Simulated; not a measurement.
# Cu2S8Ru4, PBE +U: a self-consistent calculation at fixed positions

Program: an electronic-structure code (development build), plane waves with its own PAW datasets. The cell is a crystal's, with a point defect. It was generated, and needn't be a real material.

## Input

Lengths are in Å, energies in eV and positions fractional. Keys for the starting density, mixing and convergence are left out.

```yaml
crystal:
  lattice:
    - [0.005823, 4.87585, 4.901483]
    - [4.884882, 0.048219, 4.859087]
    - [4.908061, 4.856633, 0.02504]
  atoms:
    - { symbol: Cu, position: [0.998058, 0.997412, 0.005402], spin: 1.0 }
    - { symbol: Cu, position: [0.248423, 0.248959, 0.250079], spin: 1.0 }
    - { symbol: S, position: [0.616981, 0.624774, 0.63397] }
    - { symbol: Ru, position: [0.12904, 0.623779, 0.612731], spin: 2.0 }
    - { symbol: Ru, position: [0.627945, 0.625065, 0.126507], spin: 2.0 }
    - { symbol: Ru, position: [0.625065, 0.120145, 0.628484], spin: 2.0 }
    - { symbol: S, position: [0.373167, 0.387673, 0.382748] }
    - { symbol: S, position: [0.397122, 0.871958, 0.869607] }
    - { symbol: S, position: [0.371125, 0.39018, 0.852366] }
    - { symbol: S, position: [0.855618, 0.392963, 0.884712] }
    - { symbol: S, position: [0.843466, 0.36304, 0.389907] }
    - { symbol: S, position: [0.866667, 0.867147, 0.863288] }
    - { symbol: S, position: [0.374303, 0.842581, 0.38784] }
    - { symbol: Ru, position: [0.881475, 0.854377, 0.399624], spin: 2.0 }
kpoints:
  mp_grid: { grid: [3, 3, 3], shift: [0.0, 0.0, 0.0] }
magnetization:
  spin_polarized: true
scf:
  occupations: { method: fermi_dirac }
hamiltonian:
  pseudopotentials: { kind: paw }
  xc: pbe
  hubbard:
    sites: [{ species: Cu, l: d, u_eff: 4.38 }]
    projectors: all-electron-ortho-atomic
basis:
  ecutwfc: 420
```

## Result

- Free energy: -43979.3394 eV per cell, -3141.3814 eV per atom (its zero depends on the PAW datasets)
- Energy extrapolated to zero smearing: -43979.1634 eV per cell
- Valence electrons: 150
- k-points at the start of the run: 14
- Spin: collinear, with every site's spin moment under 0.01 μB

Electrons near each atom are the smooth valence density's integral over a sphere (radii in Å: Cu 1.40, S 1.32, Ru 1.40). The spheres may overlap, only waves up to 11 Å⁻¹ are summed, and the values aren't ionic charges.

| Atom | Electrons |
|---|---|
| Cu 1 | 19.09 |
| Cu 2 | 18.89 |
| S 3 | 5.43 |
| Ru 4 | 15.71 |
| Ru 5 | 15.50 |
| Ru 6 | 15.57 |
| S 7 | 5.59 |
| S 8 | 5.52 |
| S 9 | 5.53 |
| S 10 | 5.49 |
| S 11 | 5.54 |
| S 12 | 5.57 |
| S 13 | 5.56 |
| Ru 14 | 15.43 |

Long-wave Fourier components of the smooth valence density, as its integral over the cell times exp(-iG·r), in electrons:

| h k l | d, Å | Re | Im |
|---|---|---|---|
| 1 1 1 | 5.651 | -5.08 | -18.5 |
| 1 0 0 | 5.642 | 9.52 | 2.93 |
| 0 0 1 | 5.612 | -4.99 | -8.97 |
| 0 1 0 | 5.577 | 8.21 | 5.01 |
| 0 1 1 | 4.894 | 0.35 | -0.14 |
| 1 1 0 | 4.867 | 0.37 | 17.8 |
| 1 0 1 | 4.842 | -2.80 | -0.12 |
| 1 0 -1 | 3.457 | 15.8 | 2.28 |
| 2 1 1 | 3.457 | 46.5 | -1.51 |
| 1 1 2 | 3.452 | 31.2 | 2.96 |
| 1 2 1 | 3.445 | 46.4 | 1.09 |
| 1 -1 0 | 3.432 | 30.7 | -0.52 |
| 0 1 -1 | 3.409 | 16.0 | -3.14 |
| 1 2 2 | 2.952 | 16.8 | -29.0 |

This state isn't known to be the ground state.
